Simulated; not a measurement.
# La2O3, PBE: a self-consistent calculation at fixed positions

Program: an electronic-structure code (development build), plane waves with its own PAW datasets. The cell is strained, with displaced atoms. It was generated, and needn't be a real material.

## Input

Lengths are in Å, energies in eV and positions fractional. Keys for the starting density, mixing and convergence are left out.

```yaml
crystal:
  lattice:
    - [3.923496, -0.020492, -0.024986]
    - [-1.979495, 3.424237, 0.01665]
    - [-0.03891, 0.007475, 6.142552]
  atoms:
    - { symbol: La, position: [0.336582, 0.626968, 0.283613] }
    - { symbol: La, position: [0.621278, 0.304025, 0.727529] }
    - { symbol: O, position: [0.242122, 0.209034, 0.009878] }
    - { symbol: O, position: [0.769115, 0.058152, 0.994819] }
    - { symbol: O, position: [0.010412, 0.746643, 0.988895] }
kpoints:
  mp_grid: { grid: [5, 5, 3], shift: [0.0, 0.5, 0.0] }
magnetization:
  spin_polarized: false
scf:
  occupations: { method: fermi_dirac }
  lower_state_search: "off"
hamiltonian:
  pseudopotentials: { kind: paw }
  xc: pbe
basis:
  ecutwfc: 420
```

## Result

- Free energy: -14197.4534 eV per cell, -2839.4907 eV per atom (its zero depends on the PAW datasets)
- Energy extrapolated to zero smearing: -14197.3940 eV per cell
- Valence electrons: 40
- k-points at the start of the run: 38
- Spin: not polarised

Electrons near each atom are the smooth valence density's integral over a sphere (radii in Å: La 1.40, O 0.95). The spheres may overlap, only waves up to 11 Å⁻¹ are summed, and the values aren't ionic charges.

| Atom | Electrons |
|---|---|
| La 1 | 8.37 |
| La 2 | 8.58 |
| O 3 | 5.72 |
| O 4 | 5.69 |
| O 5 | 5.66 |

Long-wave Fourier components of the smooth valence density, as its integral over the cell times exp(-iG·r), in electrons:

| h k l | d, Å | Re | Im |
|---|---|---|---|
| 0 0 1 | 6.142 | 13.8 | 0.35 |
| 1 -1 0 | 3.417 | -0.28 | -0.86 |
| 0 1 0 | 3.414 | 0.40 | -2.61 |
| 1 0 0 | 3.386 | -0.61 | -0.97 |
| 0 0 2 | 3.071 | 5.51 | 0.92 |
| 1 -1 -1 | 3.002 | -4.63 | -0.25 |
| 0 1 1 | 2.987 | 11.7 | 0.02 |
| 0 1 -1 | 2.981 | -0.39 | -2.93 |
| 1 0 -1 | 2.978 | 12.2 | 0.66 |
| 1 -1 1 | 2.971 | 10.5 | -2.23 |
| 1 0 1 | 2.953 | -0.76 | -0.44 |
| 1 -1 -2 | 2.298 | 4.92 | -0.26 |
| 1 0 -2 | 2.286 | 5.92 | -0.36 |
| 0 1 2 | 2.286 | 3.98 | -0.85 |

This state isn't known to be the ground state.
